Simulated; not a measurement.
# Mn6V3Ga3, a composed functional: a self-consistent calculation at fixed positions

Program: an electronic-structure code (development build), plane waves with its own PAW datasets. The cell is a slab in vacuum. It was generated, and needn't be a real material.

## Input

Lengths are in Å, energies in eV and positions fractional. Keys for the starting density, mixing and convergence are left out.

```yaml
crystal:
  lattice:
    - [4.14819, 0.0, 0.0]
    - [2.13291, 3.776259, 0.0]
    - [0.0, 0.0, 22.010904]
  atoms:
    - { symbol: Mn, position: [0.564928, 0.555934, 0.141019] }
    - { symbol: Mn, position: [0.844373, 0.824254, 0.302593] }
    - { symbol: Mn, position: [0.194516, 0.126283, 0.467539] }
    - { symbol: Mn, position: [0.937941, 0.799568, 0.059098] }
    - { symbol: Mn, position: [0.237943, 0.111873, 0.22265] }
    - { symbol: Mn, position: [0.52528, 0.454346, 0.375202] }
    - { symbol: V, position: [0.507319, 0.492205, 0.023721] }
    - { symbol: V, position: [0.821042, 0.86415, 0.182948] }
    - { symbol: V, position: [0.178208, 0.188675, 0.350527] }
    - { symbol: Ga, position: [0.243746, 0.182172, 0.10837] }
    - { symbol: Ga, position: [0.498764, 0.530302, 0.253809] }
    - { symbol: Ga, position: [0.796705, 0.861162, 0.422343] }
kpoints:
  mp_grid: { grid: [5, 5, 1], shift: [0.0, 0.0, 0.0] }
magnetization:
  spin_polarized: false
scf:
  occupations: { method: fermi_dirac, width: 0.0725 }
  lower_state_search: "off"
hamiltonian:
  pseudopotentials: { kind: paw }
  xc: { exchange: r2scan, correlation: pbesol }
basis:
  ecutwfc: 500
```

## Result

- Free energy: -43583.6083 eV per cell, -3631.9674 eV per atom (its zero depends on the PAW datasets)
- Energy extrapolated to zero smearing: -43583.4727 eV per cell
- Valence electrons: 168
- k-points at the start of the run: 13
- Spin: not polarised

Electrons near each atom are the smooth valence density's integral over a sphere (radii in Å: Mn 1.40, V 1.40, Ga 1.40). The spheres may overlap, only waves up to 11 Å⁻¹ are summed, and the values aren't ionic charges.

| Atom | Electrons |
|---|---|
| Mn 1 | 14.82 |
| Mn 2 | 14.56 |
| Mn 3 | 14.12 |
| Mn 4 | 14.59 |
| Mn 5 | 14.81 |
| Mn 6 | 14.63 |
| V 7 | 11.98 |
| V 8 | 12.41 |
| V 9 | 12.29 |
| Ga 10 | 12.33 |
| Ga 11 | 12.41 |
| Ga 12 | 12.27 |

Long-wave Fourier components of the smooth valence density, as the integral over the cell of the density times exp(-iG·r), in electrons:

| h k l | d, Å | Re | Im |
|---|---|---|---|
| 0 0 1 | 22.011 | 4.61 | -110 |
| 0 0 2 | 11.005 | -7.09 | -2.08 |
| 0 0 3 | 7.337 | 1.79 | -33.4 |
| 0 0 4 | 5.503 | -6.35 | 0.57 |
| 0 0 5 | 4.402 | 5.64 | -15.5 |
| 0 1 0 | 3.776 | 5.00 | 4.99 |
| 0 1 1 | 3.722 | -10.2 | 9.16 |
| 0 1 -1 | 3.722 | -19.6 | 15.7 |
| 0 0 6 | 3.668 | -2.61 | -6.52 |
| 1 1 0 | 3.660 | -3.91 | -0.75 |
| 1 0 0 | 3.612 | -7.94 | -1.92 |
| 1 1 1 | 3.610 | 9.50 | 10.9 |
| 1 1 -1 | 3.610 | 12.0 | 2.43 |
| 0 1 2 | 3.572 | 7.10 | -0.17 |

This state isn't known to be the ground state. Spin polarisation was switched off, and a magnetic state may lie much lower.
